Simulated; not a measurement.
# BaCd2Sn2, PBE: a self-consistent calculation at fixed positions

Program: an electronic-structure code (development build), plane waves with its own PAW datasets. The cell is a known structure type with other elements put in, then strained and with its atoms displaced. It was generated, and needn't be a real material.

## Input

Lengths are in Å, energies in eV and positions fractional. Keys for the starting density, mixing and convergence are left out.

```yaml
crystal:
  lattice:
    - [-0.015593, 4.957084, -0.038407]
    - [4.914238, -0.015593, -0.006494]
    - [2.456985, 2.516059, -5.79942]
  atoms:
    - { symbol: Ba, position: [0.012421, 0.96207, 0.960064] }
    - { symbol: Cd, position: [0.729803, 0.258612, 0.515483] }
    - { symbol: Cd, position: [0.281177, 0.788092, 0.520954] }
    - { symbol: Sn, position: [0.430312, 0.351051, 0.258729] }
    - { symbol: Sn, position: [0.659516, 0.565227, 0.802815] }
kpoints:
  mp_grid: { grid: [4, 4, 3], shift: [0.0, 0.5, 0.5] }
magnetization:
  spin_polarized: false
scf:
  occupations: { method: fermi_dirac }
  lower_state_search: "off"
hamiltonian:
  pseudopotentials: { kind: paw }
  xc: pbe
basis:
  ecutwfc: 420
```

## Result

- Free energy: -34507.7413 eV per cell, -6901.5483 eV per atom (its zero depends on the PAW datasets)
- Energy extrapolated to zero smearing: -34507.7208 eV per cell
- Valence electrons: 78
- k-points at the start of the run: 24
- Spin: not polarised

Electrons near each atom are the smooth valence density's integral over a sphere (radii in Å: Ba 1.40, Cd 1.40, Sn 1.40). The spheres may overlap, only waves up to 11 Å⁻¹ are summed, and the values aren't ionic charges.

| Atom | Electrons |
|---|---|
| Ba 1 | 7.40 |
| Cd 2 | 18.83 |
| Cd 3 | 18.84 |
| Sn 4 | 12.46 |
| Sn 5 | 12.40 |

Long-wave Fourier components of the smooth valence density, as its integral over the cell times exp(-iG·r), in electrons:

| h k l | d, Å | Re | Im |
|---|---|---|---|
| 0 0 1 | 5.776 | -25.1 | 5.23 |
| 1 0 1 | 4.581 | -2.88 | 7.69 |
| 1 0 0 | 4.529 | -15.0 | 4.24 |
| 0 1 1 | 4.527 | -13.9 | 2.65 |
| 0 1 0 | 4.518 | -7.51 | -3.42 |
| 1 -1 0 | 3.501 | -9.45 | -14.2 |
| 1 1 1 | 3.479 | -5.33 | 6.13 |
| 1 0 2 | 3.064 | 5.23 | -2.78 |
| 0 1 2 | 3.035 | 15.3 | -0.12 |
| 0 1 -1 | 3.027 | 8.98 | 3.73 |
| 1 0 -1 | 3.018 | 16.1 | -1.60 |
| 1 -1 1 | 3.006 | 32.5 | -2.31 |
| 1 1 2 | 2.997 | 27.7 | -8.86 |
| 1 -1 -1 | 2.982 | 30.3 | 3.73 |

This state isn't known to be the ground state.
